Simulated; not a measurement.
# Bi4Se4, PBE: a self-consistent calculation at fixed positions

Program: an electronic-structure code (development build), plane waves with its own PAW datasets. The cell is a known structure type with other elements put in, at an estimated volume. It was generated, and needn't be a real material.

## Input

Lengths are in Å, energies in eV and positions fractional. Keys for the starting density, mixing and convergence are left out.

```yaml
crystal:
  lattice:
    - [-4.076261, 4.076261, 3.557834]
    - [4.076261, -4.076261, 3.557834]
    - [4.076261, 4.076261, -3.557834]
  atoms:
    - { symbol: Bi, position: [0.25, 0.25, 0.0] }
    - { symbol: Bi, position: [0.75, 0.75, 0.0] }
    - { symbol: Bi, position: [0.75, 0.25, 0.5] }
    - { symbol: Bi, position: [0.25, 0.75, 0.5] }
    - { symbol: Se, position: [0.679, 0.179, 0.858] }
    - { symbol: Se, position: [0.179, 0.321, 0.5] }
    - { symbol: Se, position: [0.321, 0.821, 0.142] }
    - { symbol: Se, position: [0.821, 0.679, 0.5] }
kpoints:
  mp_grid: { grid: [4, 4, 3], shift: [0.5, 0.5, 0.0] }
magnetization:
  spin_polarized: false
scf:
  occupations: { method: gaussian, width: 0.0107 }
  lower_state_search: "off"
hamiltonian:
  pseudopotentials: { kind: paw }
  xc: pbe
basis:
  ecutwfc: 420
```

## Result

- Free energy: -71461.5879 eV per cell, -8932.6985 eV per atom (its zero depends on the PAW datasets)
- Energy extrapolated to zero smearing: -71461.5871 eV per cell
- Valence electrons: 124
- k-points at the start of the run: 16
- Spin: not polarised

Electrons near each atom are the smooth valence density's integral over a sphere (radii in Å: Bi 1.40, Se 1.40). The spheres may overlap, only waves up to 11 Å⁻¹ are summed, and the values aren't ionic charges.

| Atom | Electrons |
|---|---|
| Bi 1 | 12.60 |
| Bi 2 | 12.60 |
| Bi 3 | 12.80 |
| Bi 4 | 12.80 |
| Se 5 | 14.92 |
| Se 6 | 14.92 |
| Se 7 | 14.92 |
| Se 8 | 14.92 |

Long-wave Fourier components of the smooth valence density, as its integral over the cell times exp(-iG·r), in electrons:

| h k l | d, Å | Re | Im |
|---|---|---|---|
| 1 -1 0 | 5.765 | -10.4 | 0.00 |
| 0 0 1 | 5.765 | -10.4 | 0.00 |
| 1 -1 -1 | 4.076 | 8.74 | 0.00 |
| 1 -1 1 | 4.076 | 8.74 | 0.00 |
| 1 1 -1 | 3.558 | 11.3 | 0.00 |
| 1 0 -2 | 3.245 | 32.1 | 0.00 |
| 1 -2 0 | 3.245 | -32.1 | 0.00 |
| 1 -2 1 | 3.245 | 32.1 | 0.00 |
| 2 -1 0 | 3.245 | 32.1 | 0.00 |
| 2 -1 -1 | 3.245 | -32.1 | 0.00 |
| 0 1 1 | 3.245 | 32.1 | 0.00 |
| 0 1 -2 | 3.245 | -32.1 | 0.00 |
| 1 0 1 | 3.245 | -32.1 | 0.00 |
| 0 2 -1 | 3.028 | -8.04 | 0.00 |

This state isn't known to be the ground state.
